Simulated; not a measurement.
# NC2H4, PBE: a self-consistent calculation at fixed positions

Program: an electronic-structure code (development build), plane waves with its own PAW datasets. The system is an isolated atom, molecule or cluster in a periodic box.

## Input

Lengths are in Å, energies in eV and positions fractional. Keys for the starting density, mixing and convergence are left out.

```yaml
crystal:
  lattice:
    - [12.51068, 0.0, 0.0]
    - [0.0, 12.322231, 0.0]
    - [0.0, 0.0, 12.437252]
  atoms:
    - { symbol: "N", position: [0.597909307, 0.468260637, 0.411200631], spin: 0.0 }
    - { symbol: C, position: [0.561900969, 0.530158912, 0.486623559], spin: 0.0 }
    - { symbol: C, position: [0.47026998, 0.494040986, 0.556285718], spin: 1.0 }
    - { symbol: H, position: [0.563185263, 0.392287144, 0.401123731], spin: 0.0 }
    - { symbol: H, position: [0.598892509, 0.607712856, 0.497219438], spin: 0.0 }
    - { symbol: H, position: [0.492991643, 0.421078758, 0.598876269], spin: 0.0 }
    - { symbol: H, position: [0.401107491, 0.478880421, 0.509660009], spin: 0.0 }
kpoints:
  mp_grid: { grid: [1, 1, 1], shift: [0.0, 0.0, 0.0] }
magnetization:
  spin_polarized: true
scf:
  occupations: { method: fermi_dirac }
hamiltonian:
  pseudopotentials: { kind: paw }
  xc: pbe
basis:
  ecutwfc: 420
```

## Result

- Free energy: -947.1247 eV per cell, -135.3035 eV per atom (its zero depends on the PAW datasets)
- Energy extrapolated to zero smearing: -947.1247 eV per cell
- Valence electrons: 17
- k-points at the start of the run: 1
- Spin: collinear
- Total spin moment of the cell: about 1.0 μB

Electrons near each atom are the smooth valence density's integral over a sphere (radii in Å: N 1.02, C 1.06, H 0.66). The spheres may overlap, only waves up to 11 Å⁻¹ are summed, and the values aren't ionic charges. The spin moments are the program's own, from other spheres that don't overlap.

| Atom | Electrons | Spin moment, μB |
|---|---|---|
| N 1 | 5.31 | 0.04 |
| C 2 | 4.77 | 0.00 |
| C 3 | 4.31 | 0.16 |
| H 4 | 0.92 | 0.00 |
| H 5 | 0.90 | 0.00 |
| H 6 | 0.88 | 0.00 |
| H 7 | 0.91 | 0.00 |

Long-wave Fourier components of the smooth valence density, as its integral over the cell times exp(-iG·r), in electrons:

| h k l | d, Å | Re | Im |
|---|---|---|---|
| 1 0 0 | 12.511 | -14.8 | 3.97 |
| 0 0 1 | 12.437 | -15.1 | -1.58 |
| 0 1 0 | 12.322 | -15.8 | -0.92 |
| 1 0 1 | 8.820 | 15.3 | -2.39 |
| 1 0 -1 | 8.820 | 10.9 | -4.39 |
| 1 1 0 | 8.779 | 13.8 | -2.81 |
| 1 -1 0 | 8.779 | 13.7 | -4.42 |
| 0 1 1 | 8.754 | 13.6 | 2.04 |
| 0 1 -1 | 8.754 | 14.5 | -0.86 |
| 1 1 1 | 7.172 | -14.0 | 1.25 |
| 1 1 -1 | 7.172 | -10.5 | 3.86 |
| 1 -1 1 | 7.172 | -14.7 | 3.08 |
| 1 -1 -1 | 7.172 | -9.88 | 4.11 |
| 2 0 0 | 6.255 | 9.24 | -6.00 |

This state isn't known to be the ground state.
